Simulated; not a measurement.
# Cs2Y2Cd2Se6, a composed functional: a self-consistent calculation at fixed positions

Program: an electronic-structure code (development build), plane waves with its own PAW datasets. The cell matches entry 4313788 of the Crystallography Open Database, at 0.988 times its volume per atom.

## Input

Lengths are in Å, energies in eV and positions fractional. Keys for the starting density, mixing and convergence are left out.

```yaml
crystal:
  lattice:
    - [4.221059, 0.0, 0.0]
    - [2.110529, -7.876767, 0.0]
    - [0.0, 0.0, -11.018113]
  atoms:
    - { symbol: Cs, position: [0.74239, 0.51522, 0.75] }
    - { symbol: Cs, position: [0.25761, 0.48478, 0.25] }
    - { symbol: "Y", position: [0.0, 0.0, 0.0] }
    - { symbol: "Y", position: [0.0, 0.0, 0.5] }
    - { symbol: Cd, position: [0.45766, 0.08468, 0.75] }
    - { symbol: Cd, position: [0.54234, 0.91532, 0.25] }
    - { symbol: Se, position: [0.37962, 0.24076, 0.95493] }
    - { symbol: Se, position: [0.62038, 0.75924, 0.45493] }
    - { symbol: Se, position: [0.62038, 0.75924, 0.04507] }
    - { symbol: Se, position: [0.37962, 0.24076, 0.54507] }
    - { symbol: Se, position: [0.05921, 0.88158, 0.75] }
    - { symbol: Se, position: [0.94079, 0.11842, 0.25] }
kpoints:
  mp_grid: { grid: [5, 3, 2], shift: [0.5, 0.5, 0.5] }
magnetization:
  spin_polarized: false
scf:
  occupations: { method: fermi_dirac }
  lower_state_search: "off"
hamiltonian:
  pseudopotentials: { kind: paw }
  xc:
    exchange: { pbe: { weight: 1.0, kappa: 1.118, mu: 0.2754 } }
    correlation: lyp
basis:
  ecutwfc: 420
```

## Result

- Free energy: -68859.2804 eV per cell, -5738.2734 eV per atom (its zero depends on the PAW datasets)
- Energy extrapolated to zero smearing: -68859.2804 eV per cell
- Valence electrons: 176
- k-points at the start of the run: 8
- Spin: not polarised

Electrons near each atom are the smooth valence density's integral over a sphere (radii in Å: Cs 1.40, Y 1.40, Cd 1.40, Se 1.40). The spheres may overlap, only waves up to 11 Å⁻¹ are summed, and the values aren't ionic charges.

| Atom | Electrons |
|---|---|
| Cs 1 | 6.71 |
| Cs 2 | 6.71 |
| Y 3 | 8.79 |
| Y 4 | 8.79 |
| Cd 5 | 18.91 |
| Cd 6 | 18.91 |
| Se 7 | 15.14 |
| Se 8 | 15.14 |
| Se 9 | 15.14 |
| Se 10 | 15.14 |
| Se 11 | 15.18 |
| Se 12 | 15.18 |

Long-wave Fourier components of the smooth valence density, as its integral over the cell times exp(-iG·r), in electrons:

| h k l | d, Å | Re | Im |
|---|---|---|---|
| 0 1 0 | 7.877 | 62.0 | 0.00 |
| 0 1 1 | 6.408 | 13.6 | 0.00 |
| 0 1 -1 | 6.408 | -13.6 | 0.00 |
| 0 0 2 | 5.509 | -10.9 | 0.00 |
| 0 1 2 | 4.514 | -20.0 | 0.00 |
| 0 1 -2 | 4.514 | -20.0 | 0.00 |
| 1 0 0 | 4.077 | -30.7 | 0.00 |
| 1 1 0 | 4.077 | -30.7 | 0.00 |
| 0 2 0 | 3.938 | -10.8 | 0.00 |
| 1 0 1 | 3.824 | 18.0 | 0.00 |
| 1 0 -1 | 3.824 | -18.0 | 0.00 |
| 1 1 1 | 3.824 | -18.0 | 0.00 |
| 1 1 -1 | 3.824 | 18.0 | 0.00 |
| 0 2 1 | 3.709 | 5.04 | 0.00 |

This state isn't known to be the ground state.
